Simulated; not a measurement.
# Br6Mg2, LDA with spin-orbit coupling: a self-consistent calculation at fixed positions

Program: an electronic-structure code (development build), plane waves with its own PAW datasets. The cell is a known structure type with other elements put in, then strained and with its atoms displaced. It was generated, and needn't be a real material.

## Input

Lengths are in Å, energies in eV and positions fractional. Keys for the starting density, mixing and convergence are left out.

```yaml
crystal:
  lattice:
    - [3.138051, 5.435304, -0.073095]
    - [3.163168, -5.449819, 0.056525]
    - [2.06775, 0.069226, -6.208725]
  atoms:
    - { symbol: Br, position: [0.450808, 0.114807, 0.212924] }
    - { symbol: Br, position: [0.920663, 0.556485, 0.766605] }
    - { symbol: Br, position: [0.590993, 0.939673, 0.78138] }
    - { symbol: Br, position: [0.078945, 0.455774, 0.204967] }
    - { symbol: Br, position: [0.199479, 0.214363, 0.792613] }
    - { symbol: Br, position: [0.798807, 0.809611, 0.217832] }
    - { symbol: Mg, position: [0.198186, 0.849113, 0.986627] }
    - { symbol: Mg, position: [0.837058, 0.163167, 0.026143] }
kpoints:
  mp_grid: { grid: [4, 4, 3], shift: [0.5, 0.0, 0.0] }
magnetization:
  noncollinear: true
  spin_orbit: true
scf:
  occupations: { method: fermi_dirac }
hamiltonian:
  pseudopotentials: { kind: paw_fr }
  xc: lda
basis:
  ecutwfc: 420
```

## Result

- Free energy: -19974.1855 eV per cell, -2496.7732 eV per atom (its zero depends on the PAW datasets)
- Energy extrapolated to zero smearing: -19974.0421 eV per cell
- Valence electrons: 62
- k-points at the start of the run: 24
- Spin: spinor wavefunctions, with every site's spin moment under 0.01 μB

Electrons near each atom are the smooth valence density's integral over a sphere (radii in Å: Br 1.40, Mg 1.40). The spheres may overlap, only waves up to 11 Å⁻¹ are summed, and the values aren't ionic charges.

| Atom | Electrons |
|---|---|
| Br 1 | 6.08 |
| Br 2 | 5.99 |
| Br 3 | 6.09 |
| Br 4 | 6.13 |
| Br 5 | 6.10 |
| Br 6 | 6.11 |
| Mg 7 | 9.52 |
| Mg 8 | 9.82 |

Long-wave Fourier components of the smooth valence density, as its integral over the cell times exp(-iG·r), in electrons:

| h k l | d, Å | Re | Im |
|---|---|---|---|
| 0 0 1 | 6.202 | 24.9 | -0.58 |
| 1 -1 0 | 5.441 | -11.5 | 1.02 |
| 0 1 0 | 5.263 | 11.4 | -1.74 |
| 1 0 0 | 5.210 | 10.2 | 0.49 |
| 1 0 1 | 4.718 | 9.66 | -1.18 |
| 0 1 1 | 4.682 | 9.09 | -1.40 |
| 1 -1 1 | 4.139 | -7.78 | 1.07 |
| 1 -1 -1 | 4.043 | -9.08 | 1.08 |
| 0 1 -1 | 3.567 | 9.47 | -0.83 |
| 1 0 -1 | 3.519 | 4.64 | -1.16 |
| 1 -2 0 | 3.117 | -10.3 | 0.92 |
| 1 1 1 | 3.105 | 15.6 | -2.76 |
| 0 0 2 | 3.101 | -2.25 | -1.99 |
| 1 0 2 | 3.086 | 7.88 | -3.22 |

This state isn't known to be the ground state.
